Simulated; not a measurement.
# LaS3, a composed functional: a self-consistent calculation at fixed positions

Program: an electronic-structure code (development build), plane waves with its own PAW datasets. The cell is a known structure type with other elements put in, then strained and with its atoms displaced. It was generated, and needn't be a real material.

## Input

Lengths are in Å, energies in eV and positions fractional. Keys for the starting density, mixing and convergence are left out.

```yaml
crystal:
  lattice:
    - [4.392113, -0.025611, 0.03831]
    - [-0.025611, 4.369748, -0.036869]
    - [0.03831, -0.036869, 4.37127]
  atoms:
    - { symbol: La, position: [0.013363, 0.957368, 0.97932] }
    - { symbol: S, position: [0.975714, 0.4152, 0.546569] }
    - { symbol: S, position: [0.481774, 0.980214, 0.582343] }
    - { symbol: S, position: [0.417824, 0.548635, 0.974245] }
kpoints:
  mp_grid: { grid: [3, 3, 3], shift: [0, 0, 0] }
magnetization:
  spin_polarized: false
scf:
  occupations: { method: methfessel_paxton, width: 0.03 }
hamiltonian:
  pseudopotentials: { kind: paw }
  xc:
    exchange: pbe
    correlation: pbe
    exx: { coeff: 0.167, omega: 0.205 }
basis:
  ecutwfc: 420
```

## Result

The hybrid ran on the mesh above. Its free energy and density were then corrected to a 4×4×4 mesh, by adding the change that a PBE run showed between the two meshes.

- Free energy: -8962.5672 eV per cell, -2240.6418 eV per atom (its zero depends on the PAW datasets)
- Valence electrons: 29
- k-points at the start of the run: 14
- Spin: not polarised

Electrons near each atom are the smooth valence density's integral over a sphere (radii in Å: La 1.40, S 1.32). The spheres may overlap, only waves up to 11 Å⁻¹ are summed, and the values aren't ionic charges.

| Atom | Electrons |
|---|---|
| La 1 | 8.30 |
| S 2 | 5.18 |
| S 3 | 5.20 |
| S 4 | 5.28 |

Long-wave Fourier components of the smooth valence density, as its integral over the cell times exp(-iG·r), in electrons:

| h k l | d, Å | Re | Im |
|---|---|---|---|
| 1 0 0 | 4.391 | 2.96 | -2.44 |
| 0 0 1 | 4.370 | 3.04 | 4.74 |
| 0 1 0 | 4.369 | 2.88 | 1.41 |
| 1 0 1 | 3.125 | 1.82 | -2.25 |
| 0 1 -1 | 3.116 | 1.31 | 2.13 |
| 1 -1 0 | 3.115 | 0.46 | 1.63 |
| 1 1 0 | 3.080 | 2.00 | -1.14 |
| 1 0 -1 | 3.071 | 1.21 | -1.52 |
| 0 1 1 | 3.064 | 1.30 | 3.78 |
| 1 -1 1 | 2.566 | 7.00 | -1.23 |
| 1 1 1 | 2.518 | 7.78 | 1.72 |
| 1 1 -1 | 2.517 | 6.97 | 3.05 |
| 1 -1 -1 | 2.508 | 6.99 | 0.51 |
| 2 0 0 | 2.196 | 4.71 | 1.28 |

This state isn't known to be the ground state.
